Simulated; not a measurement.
# O8RbCr4, PBE +U: a self-consistent calculation at fixed positions

Program: an electronic-structure code (development build), plane waves with its own PAW datasets. The cell matches entry 1525024 of the Crystallography Open Database, at 0.980 times its volume per atom. It carries a charge of -1 e.

## Input

Lengths are in Å, energies in eV and positions fractional. Keys for the starting density, mixing and convergence are left out.

```yaml
crystal:
  lattice:
    - [6.94443564, 1.46528039, 0.0]
    - [6.94443564, -1.46528039, 0.0]
    - [6.90013947, 0.0, -6.90013947]
  atoms:
    - { symbol: O, position: [0.162, 0.162, 0.377], spin: 0.0 }
    - { symbol: O, position: [0.838, 0.838, 0.623], spin: 0.0 }
    - { symbol: O, position: [0.153, 0.153, 0.642], spin: 0.0 }
    - { symbol: O, position: [0.847, 0.847, 0.358], spin: 0.0 }
    - { symbol: Rb, position: [0.5, 0.5, 0.0], spin: 0.0 }
    - { symbol: O, position: [0.54, 0.54, 0.299], spin: 0.0 }
    - { symbol: O, position: [0.46, 0.46, 0.701], spin: 0.0 }
    - { symbol: Cr, position: [0.163, 0.163, 0.184], spin: 3.0 }
    - { symbol: Cr, position: [0.837, 0.837, 0.816], spin: 3.0 }
    - { symbol: O, position: [0.205, 0.205, 0.949], spin: 0.0 }
    - { symbol: O, position: [0.795, 0.795, 0.051], spin: 0.0 }
    - { symbol: Cr, position: [0.347, 0.347, 0.489], spin: -3.0 }
    - { symbol: Cr, position: [0.653, 0.653, 0.511], spin: -3.0 }
kpoints:
  mp_grid: { grid: [6, 6, 3], shift: [0.0, 0.0, 0.5] }
magnetization:
  spin_polarized: true
scf:
  occupations: { method: cold, width: 0.1061 }
hamiltonian:
  pseudopotentials: { kind: paw }
  xc: pbe
  hubbard:
    projectors: all-electron-ortho-atomic
    sites:
      - { species: Cr, l: d, u_eff: 1.58 }
      - { species: O, l: p, u_eff: 4.18 }
total_charge: -1
basis:
  ecutwfc: 420
```

## Result

- Free energy: -21294.1249 eV per cell, -1638.0096 eV per atom (its zero depends on the PAW datasets)
- Energy extrapolated to zero smearing: -21294.1269 eV per cell
- Valence electrons: 114
- k-points at the start of the run: 34
- Spin: collinear
- Total spin moment of the cell: about -10.0 μB

Electrons near each atom are the smooth valence density's integral over a sphere (radii in Å: O 0.95, Rb 1.40, Cr 1.40). The spheres may overlap, only waves up to 11 Å⁻¹ are summed, and the values aren't ionic charges. The spin moments are the program's own, from other spheres that don't overlap.

| Atom | Electrons | Spin moment, μB |
|---|---|---|
| O 1 | 5.83 | 0.17 |
| O 2 | 5.83 | 0.17 |
| O 3 | 5.84 | 0.01 |
| O 4 | 5.84 | 0.01 |
| Rb 5 | 7.56 | 0.00 |
| O 6 | 5.87 | 0.01 |
| O 7 | 5.87 | 0.01 |
| Cr 8 | 14.66 | -2.05 |
| Cr 9 | 14.66 | -2.05 |
| O 10 | 5.84 | 0.01 |
| O 11 | 5.84 | 0.01 |
| Cr 12 | 14.61 | -2.15 |
| Cr 13 | 14.61 | -2.15 |

Long-wave Fourier components of the smooth valence density, as the integral over the cell of the density times exp(-iG·r), in electrons:

| h k l | d, Å | Re | Im |
|---|---|---|---|
| 1 1 1 | 6.944 | -15.6 | 0.00 |
| 0 0 1 | 6.900 | -15.5 | 0.00 |
| 1 1 0 | 4.910 | -20.5 | 0.00 |
| 1 1 2 | 4.879 | -20.8 | 0.00 |
| 2 2 2 | 3.472 | 9.79 | 0.00 |
| 0 0 2 | 3.450 | 9.19 | 0.00 |
| 2 2 1 | 3.110 | 28.4 | 0.00 |
| 1 1 -1 | 3.098 | 18.0 | 0.00 |
| 2 2 3 | 3.094 | 17.8 | 0.00 |
| 1 1 3 | 3.082 | 28.6 | 0.00 |
| 0 1 0 | 2.808 | -1.23 | 0.00 |
| 1 0 0 | 2.808 | -1.23 | 0.00 |
| 0 1 1 | 2.807 | -1.14 | 0.00 |
| 1 0 1 | 2.807 | -1.14 | 0.00 |

This state isn't known to be the ground state.
